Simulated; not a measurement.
# WTl, a composed functional: a self-consistent calculation at fixed positions

Program: an electronic-structure code (development build), plane waves with its own PAW datasets. The cell is a known structure type with other elements put in, at an estimated volume. It was generated, and needn't be a real material.

## Input

Lengths are in Å, energies in eV and positions fractional. Keys for the starting density, mixing and convergence are left out.

```yaml
crystal:
  lattice:
    - [1.81984262, 3.15205931, 0.0]
    - [-1.81984262, 3.15205931, 0.0]
    - [0.0, 0.0, 3.55770029]
  atoms:
    - { symbol: W, position: [0.0, 0.0, 0.0] }
    - { symbol: Tl, position: [0.66667, 0.66666, 0.5] }
kpoints:
  mp_grid: { grid: [6, 6, 5], shift: [0.0, 0.0, 0.0] }
magnetization:
  spin_polarized: false
scf:
  occupations: { method: methfessel_paxton, width: 0.0141 }
  lower_state_search: "off"
hamiltonian:
  pseudopotentials: { kind: paw }
  xc: { exchange: { rpw86: 0.73, pbe: 0.27 }, correlation: lyp }
basis:
  ecutwfc: 420
```

## Result

- Free energy: -21911.0091 eV per cell, -10955.5046 eV per atom (its zero depends on the PAW datasets)
- Energy extrapolated to zero smearing: -21911.0090 eV per cell
- Valence electrons: 27
- k-points at the start of the run: 21
- Spin: not polarised

Electrons near each atom are the smooth valence density's integral over a sphere (radii in Å: W 1.40, Tl 1.40). The spheres may overlap, only waves up to 11 Å⁻¹ are summed, and the values aren't ionic charges.

| Atom | Electrons |
|---|---|
| W 1 | 12.30 |
| Tl 2 | 11.76 |

Long-wave Fourier components of the smooth valence density, as its integral over the cell times exp(-iG·r), in electrons:

| h k l | d, Å | Re | Im |
|---|---|---|---|
| 0 0 1 | 3.558 | 0.49 | 0.00 |
| 0 1 0 | 3.152 | 4.09 | 6.28 |
| 1 0 0 | 3.152 | 4.09 | 6.28 |
| 1 1 0 | 3.152 | 4.09 | -6.28 |
| 0 1 1 | 2.359 | 7.73 | -4.35 |
| 0 1 -1 | 2.359 | 7.73 | -4.35 |
| 1 0 1 | 2.359 | 7.73 | -4.35 |
| 1 0 -1 | 2.359 | 7.73 | -4.35 |
| 1 1 1 | 2.359 | 7.73 | 4.35 |
| 1 1 -1 | 2.359 | 7.73 | 4.35 |
| 1 2 0 | 1.820 | 6.34 | 0.00 |
| 1 -1 0 | 1.820 | 6.34 | 0.00 |
| 2 1 0 | 1.820 | 6.34 | 0.00 |
| 0 0 2 | 1.779 | 5.91 | 0.00 |

This state isn't known to be the ground state.
